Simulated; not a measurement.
# Sb2Mg3, a composed functional: a self-consistent calculation at fixed positions

Program: an electronic-structure code (development build), plane waves with its own PAW datasets. The cell is a known structure type with other elements put in, at an estimated volume. It was generated, and needn't be a real material.

## Input

Lengths are in Å, energies in eV and positions fractional. Keys for the starting density, mixing and convergence are left out.

```yaml
crystal:
  lattice:
    - [3.723645, 0.0, 0.0]
    - [-1.861823, 3.224773, 0.0]
    - [-1.861823, 1.074924, 8.74984]
  atoms:
    - { symbol: Sb, position: [0.6, 0.4, 0.8] }
    - { symbol: Sb, position: [0.4, 0.6, 0.2] }
    - { symbol: Mg, position: [0.789, 0.211, 0.367] }
    - { symbol: Mg, position: [0.211, 0.789, 0.633] }
    - { symbol: Mg, position: [0.0, 0.0, 0.0] }
kpoints:
  mp_grid: { grid: [4, 4, 1], shift: [0, 0, 0] }
magnetization:
  spin_polarized: false
scf:
  occupations: { method: fermi_dirac }
hamiltonian:
  pseudopotentials: { kind: paw }
  xc:
    exchange: pbe
    correlation: pbe
    exx: { coeff: 0.246, omega: 0.152 }
basis:
  ecutwfc: 420
```

## Result

The hybrid ran on the mesh above. Its free energy and density were then corrected to a 6×6×2 mesh, by adding the change that a PBE run showed between the two meshes.

- Free energy: -18748.4866 eV per cell, -3749.6973 eV per atom (its zero depends on the PAW datasets)
- Valence electrons: 60
- k-points at the start of the run: 7
- Spin: not polarised

Electrons near each atom are the smooth valence density's integral over a sphere (radii in Å: Sb 1.40, Mg 1.40). The spheres may overlap, only waves up to 11 Å⁻¹ are summed, and the values aren't ionic charges.

| Atom | Electrons |
|---|---|
| Sb 1 | 13.42 |
| Sb 2 | 13.42 |
| Mg 3 | 9.19 |
| Mg 4 | 9.19 |
| Mg 5 | 9.15 |

Long-wave Fourier components of the smooth valence density, as its integral over the cell times exp(-iG·r), in electrons:

| h k l | d, Å | Re | Im |
|---|---|---|---|
| 0 0 1 | 8.750 | 5.42 | 0.00 |
| 0 0 2 | 4.375 | -12.1 | 0.00 |
| 0 1 0 | 3.201 | -4.42 | 0.00 |
| 1 0 0 | 3.201 | -4.42 | 0.00 |
| 1 -1 -1 | 3.201 | -4.44 | 0.00 |
| 1 0 -1 | 3.132 | 0.20 | 0.00 |
| 1 -1 0 | 3.132 | 0.20 | 0.00 |
| 0 1 1 | 3.132 | 0.20 | 0.00 |
| 0 0 3 | 2.917 | 4.24 | 0.00 |
| 0 1 -1 | 2.894 | 0.80 | 0.00 |
| 1 0 1 | 2.894 | 0.80 | 0.00 |
| 1 -1 -2 | 2.894 | 0.78 | 0.00 |
| 0 1 2 | 2.748 | 36.0 | 0.00 |
| 1 0 -2 | 2.748 | 36.0 | 0.00 |

This state isn't known to be the ground state.
